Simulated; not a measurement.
# TbIrO6Ba2, PBE: a self-consistent calculation at fixed positions

Program: an electronic-structure code (development build), plane waves with its own PAW datasets. The cell is strained, with displaced atoms. It was generated, and needn't be a real material.

## Input

Lengths are in Å, energies in eV and positions fractional. Keys for the starting density, mixing and convergence are left out.

```yaml
crystal:
  lattice:
    - [-0.052258, 4.086072, 4.289337]
    - [4.188547, -0.07973, 4.316809]
    - [4.114775, 4.039773, -0.005958]
  atoms:
    - { symbol: Tb, position: [0.479752, 0.506948, 0.503814] }
    - { symbol: Ir, position: [0.98977, 0.997031, 0.018022] }
    - { symbol: O, position: [0.755736, 0.243525, 0.238856] }
    - { symbol: O, position: [0.233599, 0.760787, 0.24279] }
    - { symbol: O, position: [0.223398, 0.773998, 0.763983] }
    - { symbol: O, position: [0.75332, 0.238767, 0.765907] }
    - { symbol: O, position: [0.233999, 0.228489, 0.758576] }
    - { symbol: O, position: [0.757308, 0.762758, 0.23846] }
    - { symbol: Ba, position: [0.242777, 0.253612, 0.270441] }
    - { symbol: Ba, position: [0.76468, 0.74142, 0.73834] }
kpoints:
  mp_grid: { grid: [4, 4, 4], shift: [0.5, 0.0, 0.0] }
magnetization:
  spin_polarized: true
scf:
  occupations: { method: fermi_dirac }
hamiltonian:
  pseudopotentials: { kind: paw }
  xc: pbe
basis:
  ecutwfc: 420
```

## Result

- Free energy: -37191.4226 eV per cell, -3719.1423 eV per atom (its zero depends on the PAW datasets)
- Energy extrapolated to zero smearing: -37191.3019 eV per cell
- Valence electrons: 92
- k-points at the start of the run: 32
- Spin: collinear
- Total spin moment of the cell: about 6.7 μB

Electrons near each atom are the smooth valence density's integral over a sphere (radii in Å: Tb 1.40, Ir 1.40, O 0.95, Ba 1.40). The spheres may overlap, only waves up to 11 Å⁻¹ are summed, and the values aren't ionic charges. The spin moments are the program's own, from other spheres that don't overlap.

| Atom | Electrons | Spin moment, μB |
|---|---|---|
| Tb 1 | 17.09 | 5.98 |
| Ir 2 | 16.54 | 0.13 |
| O 3 | 5.69 | 0.05 |
| O 4 | 5.75 | 0.06 |
| O 5 | 5.68 | 0.05 |
| O 6 | 5.67 | 0.06 |
| O 7 | 5.65 | 0.05 |
| O 8 | 5.66 | 0.05 |
| Ba 9 | 7.38 | 0.00 |
| Ba 10 | 7.37 | 0.00 |

Long-wave Fourier components of the smooth valence density, as the integral over the cell of the density times exp(-iG·r), in electrons:

| h k l | d, Å | Re | Im |
|---|---|---|---|
| 0 1 0 | 4.913 | 0.78 | 0.85 |
| 1 0 0 | 4.871 | 1.81 | -0.94 |
| 0 0 1 | 4.796 | -0.74 | -1.09 |
| 1 1 1 | 4.786 | 1.94 | -1.20 |
| 1 1 0 | 4.306 | 26.3 | 2.33 |
| 0 1 1 | 4.176 | 26.3 | -1.22 |
| 1 0 1 | 4.101 | 26.0 | 2.22 |
| 1 2 1 | 3.005 | 19.4 | -0.25 |
| 1 0 -1 | 2.991 | 18.8 | 3.28 |
| 0 1 -1 | 2.981 | 18.9 | 0.51 |
| 1 -1 0 | 2.972 | 18.9 | 0.70 |
| 2 1 1 | 2.958 | 18.7 | 1.35 |
| 1 1 2 | 2.883 | 18.0 | -0.53 |
| 1 2 0 | 2.594 | -2.77 | 0.27 |

This state isn't known to be the ground state. An open f shell has many self-consistent states, and a run often ends in a higher one.
